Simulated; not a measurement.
# PrO3Ba, PBE +U: a self-consistent calculation at fixed positions

Program: an electronic-structure code (development build), plane waves with its own PAW datasets. The cell is a known structure type with other elements put in, at an estimated volume. It was generated, and needn't be a real material.

## Input

Lengths are in Å, energies in eV and positions fractional. Keys for the starting density, mixing and convergence are left out.

```yaml
crystal:
  lattice:
    - [4.56726364, 0.0, 0.0]
    - [0.0, 4.56726364, 0.0]
    - [0.0, 0.0, 4.56726364]
  atoms:
    - { symbol: Pr, position: [0.0, 0.0, 0.0], spin: 1.0 }
    - { symbol: O, position: [0.5, 0.0, 0.0] }
    - { symbol: O, position: [0.0, 0.5, 0.0] }
    - { symbol: O, position: [0.0, 0.0, 0.5] }
    - { symbol: Ba, position: [0.5, 0.5, 0.5] }
kpoints:
  mp_grid: { grid: [4, 4, 4], shift: [0.5, 0.5, 0.5] }
magnetization:
  spin_polarized: true
scf:
  occupations: { method: fermi_dirac, width: 0.0655 }
hamiltonian:
  pseudopotentials: { kind: paw }
  xc: pbe
  hubbard:
    projectors: all-electron-ortho-atomic
    sites: [{ species: Pr, l: f, u_eff: 5.89 }]
basis:
  ecutwfc: 420
```

## Result

- Free energy: -14591.5502 eV per cell, -2918.3100 eV per atom (its zero depends on the PAW datasets)
- Energy extrapolated to zero smearing: -14591.5502 eV per cell
- Valence electrons: 41
- k-points at the start of the run: 4
- Spin: collinear
- Total spin moment of the cell: about 1.0 μB

Electrons near each atom are the smooth valence density's integral over a sphere (radii in Å: Pr 1.40, O 0.95, Ba 1.40). The spheres may overlap, only waves up to 11 Å⁻¹ are summed, and the values aren't ionic charges. The spin moments are the program's own, from other spheres that don't overlap.

| Atom | Electrons | Spin moment, μB |
|---|---|---|
| Pr 1 | 10.47 | 1.11 |
| O 2 | 5.61 | -0.07 |
| O 3 | 5.61 | -0.07 |
| O 4 | 5.61 | -0.07 |
| Ba 5 | 7.28 | 0.00 |

Eigenvalues of the Hubbard occupation matrices (spin up; spin down):

- Pr 1 4f: 0.03 0.03 0.03 0.14 0.14 0.14 1.00; 0.00 0.02 0.02 0.02 0.08 0.08 0.08

Long-wave Fourier components of the smooth valence density, as the integral over the cell of the density times exp(-iG·r), in electrons:

| h k l | d, Å | Re | Im |
|---|---|---|---|
| 0 0 1 | 4.567 | 8.10 | 0.00 |
| 0 1 0 | 4.567 | 8.10 | 0.00 |
| 1 0 0 | 4.567 | 8.10 | 0.00 |
| 0 1 1 | 3.229 | 5.13 | 0.00 |
| 0 1 -1 | 3.229 | 5.13 | 0.00 |
| 1 0 1 | 3.229 | 5.13 | 0.00 |
| 1 0 -1 | 3.229 | 5.13 | 0.00 |
| 1 1 0 | 3.229 | 5.13 | 0.00 |
| 1 -1 0 | 3.229 | 5.13 | 0.00 |
| 1 1 1 | 2.637 | -10.5 | 0.00 |
| 1 1 -1 | 2.637 | -10.5 | 0.00 |
| 1 -1 1 | 2.637 | -10.5 | 0.00 |
| 1 -1 -1 | 2.637 | -10.5 | 0.00 |
| 0 0 2 | 2.284 | 15.7 | 0.00 |

This state isn't known to be the ground state. An open f shell has many self-consistent states, and a run often ends in a higher one.
